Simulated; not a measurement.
# ReO6Sr2Zn, r2SCAN: a self-consistent calculation at fixed positions

Program: an electronic-structure code (development build), plane waves with its own PAW datasets. The cell is strained, with displaced atoms. It was generated, and needn't be a real material.

## Input

Lengths are in Å, energies in eV and positions fractional. Keys for the starting density, mixing and convergence are left out.

```yaml
crystal:
  lattice:
    - [0.015162, 5.703356, 0.011788]
    - [5.675699, 0.015162, -0.002538]
    - [2.847252, 2.850801, -4.073695]
  atoms:
    - { symbol: Re, position: [0.49852, 0.505295, 0.997611] }
    - { symbol: O, position: [0.256423, 0.251657, 0.496694] }
    - { symbol: O, position: [0.742563, 0.745152, 0.519488] }
    - { symbol: O, position: [0.230203, 0.290048, 0.998266] }
    - { symbol: O, position: [0.29824, 0.771832, 0.004424] }
    - { symbol: O, position: [0.773231, 0.702183, 0.005583] }
    - { symbol: O, position: [0.71668, 0.225054, 0.989808] }
    - { symbol: Sr, position: [0.749982, 0.253512, 0.493509] }
    - { symbol: Sr, position: [0.254433, 0.751632, 0.495984] }
    - { symbol: Zn, position: [0.005708, 0.999678, 0.99864] }
kpoints:
  mp_grid: { grid: [4, 4, 5], shift: [0.0, 0.5, 0.0] }
magnetization:
  spin_polarized: false
scf:
  occupations: { method: fermi_dirac }
  lower_state_search: "off"
hamiltonian:
  pseudopotentials: { kind: paw }
  xc: r2scan
basis:
  ecutwfc: 500
```

## Result

- Free energy: -24736.1368 eV per cell, -2473.6137 eV per atom (its zero depends on the PAW datasets)
- Energy extrapolated to zero smearing: -24736.0420 eV per cell
- Valence electrons: 83
- k-points at the start of the run: 40
- Spin: not polarised

Electrons near each atom are the smooth valence density's integral over a sphere (radii in Å: Re 1.40, O 0.95, Sr 1.40, Zn 1.40). The spheres may overlap, only waves up to 11 Å⁻¹ are summed, and the values aren't ionic charges.

| Atom | Electrons |
|---|---|
| Re 1 | 14.24 |
| O 2 | 5.70 |
| O 3 | 5.72 |
| O 4 | 5.72 |
| O 5 | 5.76 |
| O 6 | 5.72 |
| O 7 | 5.70 |
| Sr 8 | 7.98 |
| Sr 9 | 7.98 |
| Zn 10 | 11.50 |

Long-wave Fourier components of the smooth valence density, as its integral over the cell times exp(-iG·r), in electrons:

| h k l | d, Å | Re | Im |
|---|---|---|---|
| 1 0 0 | 4.683 | -3.05 | -0.32 |
| 1 0 1 | 4.665 | -2.60 | -0.39 |
| 0 1 1 | 4.661 | -2.29 | 0.34 |
| 0 1 0 | 4.657 | -2.73 | 0.26 |
| 0 0 1 | 4.078 | 17.9 | 0.42 |
| 1 1 1 | 4.034 | 16.8 | -0.94 |
| 1 -1 0 | 4.012 | 17.0 | 0.22 |
| 1 1 0 | 2.871 | 15.1 | -1.26 |
| 1 -1 -1 | 2.865 | 15.1 | -0.36 |
| 1 1 2 | 2.865 | 14.7 | 1.10 |
| 1 -1 1 | 2.855 | 14.9 | 0.97 |
| 2 0 1 | 2.852 | 17.4 | 0.24 |
| 0 2 1 | 2.838 | 17.3 | -1.15 |
| 1 0 -1 | 2.458 | 1.39 | -0.14 |

This state isn't known to be the ground state.
